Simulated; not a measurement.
# I6Tl2Pb2, a composed functional: a self-consistent calculation at fixed positions

Program: an electronic-structure code (development build), plane waves with its own PAW datasets. The cell is a crystal's, with a point defect. It was generated, and needn't be a real material. It carries a charge of +1 e.

## Input

Lengths are in Å, energies in eV and positions fractional. Keys for the starting density, mixing and convergence are left out.

```yaml
crystal:
  lattice:
    - [4.482924, -0.069469, 0.058384]
    - [2.35325, -7.74296, 0.070373]
    - [-0.149677, 0.065608, -11.654322]
  atoms:
    - { symbol: I, position: [0.957328, 0.1454, 0.720554] }
    - { symbol: I, position: [0.145914, 0.844278, 0.254597] }
    - { symbol: Tl, position: [0.313943, 0.457722, 0.794186] }
    - { symbol: Tl, position: [0.755136, 0.498755, 0.274834] }
    - { symbol: I, position: [0.595111, 0.723101, 0.918831] }
    - { symbol: Pb, position: [0.278665, 0.333588, 0.393922] }
    - { symbol: I, position: [0.37055, 0.296323, 0.032137] }
    - { symbol: I, position: [0.708335, 0.696817, 0.532258] }
    - { symbol: Pb, position: [0.940877, 0.021442, 0.019703] }
    - { symbol: I, position: [0.052301, 0.97044, 0.50752] }
kpoints:
  mp_grid: { grid: [4, 3, 2], shift: [0.0, 0.0, 0.0] }
magnetization:
  spin_polarized: false
scf:
  occupations: { method: gaussian, width: 0.0951 }
  lower_state_search: "off"
hamiltonian:
  pseudopotentials: { kind: paw }
  xc: { exchange: pbe, correlation: lda }
total_charge: 1
basis:
  ecutwfc: 420
```

## Result

- Free energy: -92536.9368 eV per cell, -9253.6937 eV per atom (its zero depends on the PAW datasets)
- Energy extrapolated to zero smearing: -92536.9251 eV per cell
- Valence electrons: 155
- k-points at the start of the run: 14
- Spin: not polarised

Electrons near each atom are the smooth valence density's integral over a sphere (radii in Å: I 1.40, Tl 1.40, Pb 1.40). The spheres may overlap, only waves up to 11 Å⁻¹ are summed, and the values aren't ionic charges.

| Atom | Electrons |
|---|---|
| I 1 | 15.07 |
| I 2 | 15.07 |
| Tl 3 | 11.19 |
| Tl 4 | 11.25 |
| I 5 | 15.10 |
| Pb 6 | 11.89 |
| I 7 | 15.15 |
| I 8 | 15.06 |
| Pb 9 | 11.86 |
| I 10 | 15.01 |

Long-wave Fourier components of the smooth valence density, as the integral over the cell of the density times exp(-iG·r), in electrons:

| h k l | d, Å | Re | Im |
|---|---|---|---|
| 0 0 1 | 11.651 | -1.28 | -1.56 |
| 0 1 0 | 7.705 | 4.49 | 3.21 |
| 0 1 -1 | 6.458 | -10.2 | -13.0 |
| 0 1 1 | 6.396 | 4.07 | -7.27 |
| 0 0 2 | 5.825 | 15.2 | 12.4 |
| 0 1 -2 | 4.670 | 20.9 | 24.5 |
| 0 1 2 | 4.624 | 8.92 | -10.9 |
| 1 1 0 | 4.337 | 16.4 | -8.04 |
| 1 0 0 | 4.268 | 13.5 | -5.95 |
| 1 1 -1 | 4.102 | -3.97 | 12.7 |
| 1 0 -1 | 4.036 | -10.0 | -0.93 |
| 1 1 1 | 4.028 | 4.45 | 11.0 |
| 1 0 1 | 3.980 | -28.5 | -6.73 |
| 0 0 3 | 3.884 | 6.01 | 5.66 |

This state isn't known to be the ground state.
